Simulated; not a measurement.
# Ru2B4, a composed functional: a self-consistent calculation at fixed positions

Program: an electronic-structure code (development build), plane waves with its own PAW datasets. The cell is a known structure type with other elements put in, then strained and with its atoms displaced. It was generated, and needn't be a real material.

## Input

Lengths are in Å, energies in eV and positions fractional. Keys for the starting density, mixing and convergence are left out.

```yaml
crystal:
  lattice:
    - [4.776799, -0.042858, -0.038156]
    - [-0.026279, 2.904781, 0.000981]
    - [-0.033203, 0.001392, 4.176667]
  atoms:
    - { symbol: Ru, position: [0.997342, 0.011724, 0.145534] }
    - { symbol: Ru, position: [0.503716, 0.501956, 0.842331] }
    - { symbol: B, position: [0.815183, 0.990417, 0.617766] }
    - { symbol: B, position: [0.189663, 0.005874, 0.631154] }
    - { symbol: B, position: [0.291174, 0.483787, 0.366376] }
    - { symbol: B, position: [0.69975, 0.507979, 0.367233] }
kpoints:
  mp_grid: { grid: [4, 6, 4], shift: [0.0, 0.5, 0.5] }
magnetization:
  spin_polarized: false
scf:
  occupations: { method: fermi_dirac }
  lower_state_search: "off"
hamiltonian:
  pseudopotentials: { kind: paw }
  xc: { exchange: rpbe, correlation: pbe }
basis:
  ecutwfc: 420
```

## Result

- Free energy: -12401.3961 eV per cell, -2066.8993 eV per atom (its zero depends on the PAW datasets)
- Energy extrapolated to zero smearing: -12401.3674 eV per cell
- Valence electrons: 44
- k-points at the start of the run: 48
- Spin: not polarised

Electrons near each atom are the smooth valence density's integral over a sphere (radii in Å: Ru 1.40, B 1.15). The spheres may overlap, only waves up to 11 Å⁻¹ are summed, and the values aren't ionic charges.

| Atom | Electrons |
|---|---|
| Ru 1 | 15.56 |
| Ru 2 | 15.44 |
| B 3 | 3.21 |
| B 4 | 3.18 |
| B 5 | 3.11 |
| B 6 | 3.12 |

Long-wave Fourier components of the smooth valence density, as its integral over the cell times exp(-iG·r), in electrons:

| h k l | d, Å | Re | Im |
|---|---|---|---|
| 1 0 0 | 4.776 | 0.43 | 0.46 |
| 0 0 1 | 4.176 | 8.55 | 0.39 |
| 1 0 -1 | 3.169 | 0.37 | 15.2 |
| 1 0 1 | 3.119 | 0.38 | -14.7 |
| 0 1 0 | 2.904 | 0.02 | -0.62 |
| 1 -1 0 | 2.502 | 17.3 | 0.61 |
| 1 1 0 | 2.462 | 16.5 | -0.71 |
| 2 0 0 | 2.388 | 12.3 | -0.14 |
| 0 1 1 | 2.385 | -0.21 | -10.0 |
| 0 1 -1 | 2.384 | 0.93 | 9.47 |
| 1 -1 -1 | 2.154 | 6.08 | -0.08 |
| 1 -1 1 | 2.138 | 7.15 | 0.65 |
| 1 1 -1 | 2.128 | 6.87 | -0.78 |
| 1 1 1 | 2.114 | 6.69 | 0.03 |

This state isn't known to be the ground state.
